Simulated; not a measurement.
# Er4Ge4, PBE +U: a self-consistent calculation at fixed positions

Program: an electronic-structure code (development build), plane waves with its own PAW datasets. The cell is a known structure type with other elements put in, at an estimated volume. It was generated, and needn't be a real material.

## Input

Lengths are in Å, energies in eV and positions fractional. Keys for the starting density, mixing and convergence are left out.

```yaml
crystal:
  lattice:
    - [5.23364635, 0.0, 0.0]
    - [0.0, 5.23364635, 0.0]
    - [0.0, 0.0, 5.23364635]
  atoms:
    - { symbol: Er, position: [0.138, 0.138, 0.138] }
    - { symbol: Er, position: [0.362, 0.862, 0.638] }
    - { symbol: Er, position: [0.638, 0.362, 0.862] }
    - { symbol: Er, position: [0.862, 0.638, 0.362] }
    - { symbol: Ge, position: [0.845, 0.845, 0.845] }
    - { symbol: Ge, position: [0.655, 0.155, 0.345] }
    - { symbol: Ge, position: [0.345, 0.655, 0.155] }
    - { symbol: Ge, position: [0.155, 0.345, 0.655] }
kpoints:
  mp_grid: { grid: [4, 4, 4], shift: [0.5, 0.5, 0.5] }
magnetization:
  spin_polarized: true
scf:
  occupations: { method: fermi_dirac }
hamiltonian:
  pseudopotentials: { kind: paw }
  xc: pbe
  hubbard:
    projectors: all-electron-ortho-atomic
    sites: [{ species: Er, l: f, u_eff: 6.33 }]
basis:
  ecutwfc: 420
```

## Result

- Free energy: -65526.0361 eV per cell, -8190.7545 eV per atom (its zero depends on the PAW datasets)
- Energy extrapolated to zero smearing: -65525.9089 eV per cell
- Valence electrons: 144
- k-points at the start of the run: 32 (the crystal's symmetry wasn't imposed)
- Spin: collinear
- Total spin moment of the cell: about 13.4 μB

Electrons near each atom are the smooth valence density's integral over a sphere (radii in Å: Er 1.40, Ge 1.40). The spheres may overlap, only waves up to 11 Å⁻¹ are summed, and the values aren't ionic charges. The spin moments are the program's own, from other spheres that don't overlap.

| Atom | Electrons | Spin moment, μB |
|---|---|---|
| Er 1 | 20.26 | 3.10 |
| Er 2 | 20.26 | 3.10 |
| Er 3 | 20.26 | 3.10 |
| Er 4 | 20.26 | 3.10 |
| Ge 5 | 13.23 | 0.03 |
| Ge 6 | 13.23 | 0.03 |
| Ge 7 | 13.23 | 0.03 |
| Ge 8 | 13.23 | 0.03 |

Long-wave Fourier components of the smooth valence density, as the integral over the cell of the density times exp(-iG·r), in electrons:

| h k l | d, Å | Re | Im |
|---|---|---|---|
| 0 1 1 | 3.701 | 0.00 | -12.0 |
| 0 1 -1 | 3.701 | 0.00 | -12.0 |
| 1 0 1 | 3.701 | 0.00 | -12.0 |
| 1 0 -1 | 3.701 | 0.00 | 12.0 |
| 1 1 0 | 3.701 | 0.00 | -12.0 |
| 1 -1 0 | 3.701 | 0.00 | -12.0 |
| 1 1 1 | 3.022 | 22.8 | 3.47 |
| 1 1 -1 | 3.022 | 22.8 | -3.47 |
| 1 -1 1 | 3.022 | 22.8 | -3.47 |
| 1 -1 -1 | 3.022 | 22.8 | 3.47 |
| 0 0 2 | 2.617 | -21.6 | 0.00 |
| 0 2 0 | 2.617 | -21.6 | 0.00 |
| 2 0 0 | 2.617 | -21.6 | 0.00 |
| 0 1 2 | 2.341 | 0.00 | -13.1 |

This state isn't known to be the ground state. An open f shell has many self-consistent states, and a run often ends in a higher one.
